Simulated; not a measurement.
# O2Er2Se, PBE: a self-consistent calculation at fixed positions

Program: an electronic-structure code (development build), plane waves with its own PAW datasets. The cell is a known structure type with other elements put in, then strained and with its atoms displaced. It was generated, and needn't be a real material.

## Input

Lengths are in Å, energies in eV and positions fractional. Keys for the starting density, mixing and convergence are left out.

```yaml
crystal:
  lattice:
    - [3.959653, 0.011559, -0.058373]
    - [-1.969816, 3.432351, -0.002429]
    - [-0.103744, -0.064881, 6.694216]
  atoms:
    - { symbol: O, position: [0.338022, 0.667371, 0.620365] }
    - { symbol: O, position: [0.6465, 0.301076, 0.410555] }
    - { symbol: Er, position: [0.31264, 0.653768, 0.289234] }
    - { symbol: Er, position: [0.69514, 0.348239, 0.707654] }
    - { symbol: Se, position: [0.986085, 0.996564, 0.982847] }
kpoints:
  mp_grid: { grid: [5, 5, 3], shift: [0.5, 0.0, 0.0] }
magnetization:
  spin_polarized: false
scf:
  occupations: { method: fermi_dirac }
  lower_state_search: "off"
hamiltonian:
  pseudopotentials: { kind: paw }
  xc: pbe
basis:
  ecutwfc: 420
```

## Result

- Free energy: -30783.7441 eV per cell, -6156.7488 eV per atom (its zero depends on the PAW datasets)
- Energy extrapolated to zero smearing: -30783.2002 eV per cell
- Valence electrons: 72
- k-points at the start of the run: 38
- Spin: not polarised

Electrons near each atom are the smooth valence density's integral over a sphere (radii in Å: O 0.95, Er 1.40, Se 1.40). The spheres may overlap, only waves up to 11 Å⁻¹ are summed, and the values aren't ionic charges.

| Atom | Electrons |
|---|---|
| O 1 | 5.64 |
| O 2 | 5.70 |
| Er 3 | 19.95 |
| Er 4 | 20.19 |
| Se 5 | 15.07 |

Long-wave Fourier components of the smooth valence density, as its integral over the cell times exp(-iG·r), in electrons:

| h k l | d, Å | Re | Im |
|---|---|---|---|
| 0 0 1 | 6.691 | -4.40 | 2.40 |
| 1 0 0 | 3.438 | -5.12 | 1.03 |
| 0 1 0 | 3.438 | -10.2 | -0.04 |
| 1 -1 0 | 3.422 | -10.8 | 1.36 |
| 0 0 2 | 3.345 | -13.2 | 1.50 |
| 1 0 -1 | 3.103 | 40.1 | -1.30 |
| 0 1 -1 | 3.081 | 0.03 | 0.94 |
| 1 -1 -1 | 3.068 | 0.24 | 0.47 |
| 0 1 1 | 3.035 | 36.2 | 1.50 |
| 1 -1 1 | 3.026 | 37.4 | 1.81 |
| 1 0 1 | 3.015 | -4.15 | 2.08 |
| 1 0 -2 | 2.442 | 10.6 | 0.21 |
| 0 1 -2 | 2.420 | 24.2 | -4.53 |
| 1 -1 -2 | 2.413 | 24.0 | -3.24 |

This state isn't known to be the ground state.
